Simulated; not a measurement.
# Na4S8Ga4, PBE: a self-consistent calculation at fixed positions

Program: an electronic-structure code (development build), plane waves with its own PAW datasets. The cell is a known structure type with other elements put in, then strained and with its atoms displaced. It was generated, and needn't be a real material. It carries a charge of -1 e.

## Input

Lengths are in Å, energies in eV and positions fractional. Keys for the starting density, mixing and convergence are left out.

```yaml
crystal:
  lattice:
    - [6.094391, 0.126234, 0.079503]
    - [0.16545, 7.988029, 0.154524]
    - [0.076611, 0.113609, 6.059473]
  atoms:
    - { symbol: Na, position: [0.550565, 0.890895, 0.014196] }
    - { symbol: Na, position: [0.433754, 0.105894, 0.525508] }
    - { symbol: Na, position: [0.935275, 0.368246, 0.497983] }
    - { symbol: Na, position: [0.036096, 0.6302, 0.014496] }
    - { symbol: S, position: [0.361766, 0.140988, 0.08106] }
    - { symbol: S, position: [0.613722, 0.83492, 0.57539] }
    - { symbol: S, position: [0.118025, 0.670948, 0.579717] }
    - { symbol: S, position: [0.905497, 0.322105, 0.078247] }
    - { symbol: S, position: [0.964193, 0.914705, 0.151936] }
    - { symbol: S, position: [0.049897, 0.076208, 0.667181] }
    - { symbol: S, position: [0.535445, 0.413041, 0.689673] }
    - { symbol: S, position: [0.495422, 0.600075, 0.146836] }
    - { symbol: Ga, position: [0.054739, 0.122679, 0.005635] }
    - { symbol: Ga, position: [0.928562, 0.868218, 0.490911] }
    - { symbol: Ga, position: [0.427977, 0.623065, 0.480788] }
    - { symbol: Ga, position: [0.561949, 0.361482, 0.019176] }
kpoints:
  mp_grid: { grid: [3, 3, 3], shift: [0.0, 0.0, 0.5] }
magnetization:
  spin_polarized: false
scf:
  occupations: { method: gaussian, width: 0.0831 }
  lower_state_search: "off"
hamiltonian:
  pseudopotentials: { kind: paw }
  xc: pbe
total_charge: -1
basis:
  ecutwfc: 420
```

## Result

- Free energy: -28289.5219 eV per cell, -1768.0951 eV per atom (its zero depends on the PAW datasets)
- Energy extrapolated to zero smearing: -28289.5127 eV per cell
- Valence electrons: 137
- k-points at the start of the run: 14
- Spin: not polarised

Electrons near each atom are the smooth valence density's integral over a sphere (radii in Å: Na 1.40, S 1.32, Ga 1.40). The spheres may overlap, only waves up to 11 Å⁻¹ are summed, and the values aren't ionic charges.

| Atom | Electrons |
|---|---|
| Na 1 | 8.63 |
| Na 2 | 8.55 |
| Na 3 | 8.45 |
| Na 4 | 8.44 |
| S 5 | 5.89 |
| S 6 | 5.82 |
| S 7 | 5.97 |
| S 8 | 6.01 |
| S 9 | 5.97 |
| S 10 | 5.73 |
| S 11 | 5.77 |
| S 12 | 5.77 |
| Ga 13 | 14.12 |
| Ga 14 | 13.49 |
| Ga 15 | 13.27 |
| Ga 16 | 13.15 |

Long-wave Fourier components of the smooth valence density, as the integral over the cell of the density times exp(-iG·r), in electrons:

| h k l | d, Å | Re | Im |
|---|---|---|---|
| 0 1 0 | 7.979 | 3.80 | 0.73 |
| 1 0 0 | 6.089 | 0.97 | 0.49 |
| 0 0 1 | 6.055 | 1.57 | -3.28 |
| 1 1 0 | 4.938 | 14.4 | -1.94 |
| 0 1 1 | 4.912 | 3.69 | -18.2 |
| 1 -1 0 | 4.748 | 14.8 | -1.32 |
| 0 1 -1 | 4.739 | -1.24 | -20.3 |
| 1 0 1 | 4.347 | 1.59 | 0.79 |
| 1 0 -1 | 4.242 | -0.79 | 1.60 |
| 0 2 0 | 3.989 | -0.06 | -0.69 |
| 1 1 1 | 3.910 | -0.68 | -7.87 |
| 1 1 -1 | 3.749 | 1.07 | -4.81 |
| 1 -1 -1 | 3.742 | -1.14 | -6.95 |
| 1 -1 1 | 3.731 | 2.79 | -8.83 |

This state isn't known to be the ground state.
